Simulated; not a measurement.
# BaMg2Li2Si2, r2SCAN: a self-consistent calculation at fixed positions

Program: an electronic-structure code (development build), plane waves with its own PAW datasets. The cell is a slab in vacuum. It was generated, and needn't be a real material.

## Input

Lengths are in Å, energies in eV and positions fractional. Keys for the starting density, mixing and convergence are left out.

```yaml
crystal:
  lattice:
    - [4.779089, 0.0, 0.0]
    - [2.097624, 3.959336, 0.0]
    - [0.0, 0.0, 19.145552]
  atoms:
    - { symbol: Ba, position: [0.693078, 0.744585, 0.39306] }
    - { symbol: Mg, position: [0.693049, 0.65515, 0.207153] }
    - { symbol: Mg, position: [0.066311, 0.018801, 0.120604] }
    - { symbol: Li, position: [0.379632, 0.377248, 0.058683] }
    - { symbol: Li, position: [0.306675, 0.460405, 0.26962] }
    - { symbol: Si, position: [0.708307, 0.738758, 0.071126] }
    - { symbol: Si, position: [0.068068, 0.997469, 0.260503] }
kpoints:
  mp_grid: { grid: [4, 5, 1], shift: [0.5, 0.5, 0.0] }
magnetization:
  spin_polarized: false
scf:
  occupations: { method: fermi_dirac }
  lower_state_search: "off"
hamiltonian:
  pseudopotentials: { kind: paw }
  xc: r2scan
basis:
  ecutwfc: 500
```

## Result

- Free energy: -11505.1736 eV per cell, -1643.5962 eV per atom (its zero depends on the PAW datasets)
- Energy extrapolated to zero smearing: -11505.0951 eV per cell
- Valence electrons: 44
- k-points at the start of the run: 10
- Spin: not polarised

Electrons near each atom are the smooth valence density's integral over a sphere (radii in Å: Ba 1.40, Mg 1.40, Li 1.40, Si 1.40). The spheres may overlap, only waves up to 11 Å⁻¹ are summed, and the values aren't ionic charges.

| Atom | Electrons |
|---|---|
| Ba 1 | 7.32 |
| Mg 2 | 8.95 |
| Mg 3 | 8.91 |
| Li 4 | 2.61 |
| Li 5 | 2.94 |
| Si 6 | 3.11 |
| Si 7 | 3.22 |

Long-wave Fourier components of the smooth valence density, as its integral over the cell times exp(-iG·r), in electrons:

| h k l | d, Å | Re | Im |
|---|---|---|---|
| 0 0 1 | 19.146 | 7.98 | -31.9 |
| 0 0 2 | 9.573 | -7.75 | -9.35 |
| 0 0 3 | 6.382 | -5.52 | -7.17 |
| 0 0 4 | 4.786 | -5.84 | 2.48 |
| 1 0 0 | 4.223 | 1.89 | 7.00 |
| 1 0 1 | 4.124 | 9.53 | -4.97 |
| 1 0 -1 | 4.124 | -1.51 | -1.67 |
| 0 1 0 | 3.959 | 1.62 | 10.8 |
| 1 1 0 | 3.957 | -2.13 | -9.70 |
| 0 1 1 | 3.877 | 11.9 | -2.64 |
| 0 1 -1 | 3.877 | -5.37 | -1.92 |
| 1 1 1 | 3.875 | -2.84 | -0.69 |
| 1 1 -1 | 3.875 | 13.8 | -3.33 |
| 1 0 2 | 3.864 | -2.91 | -8.50 |

This state isn't known to be the ground state.
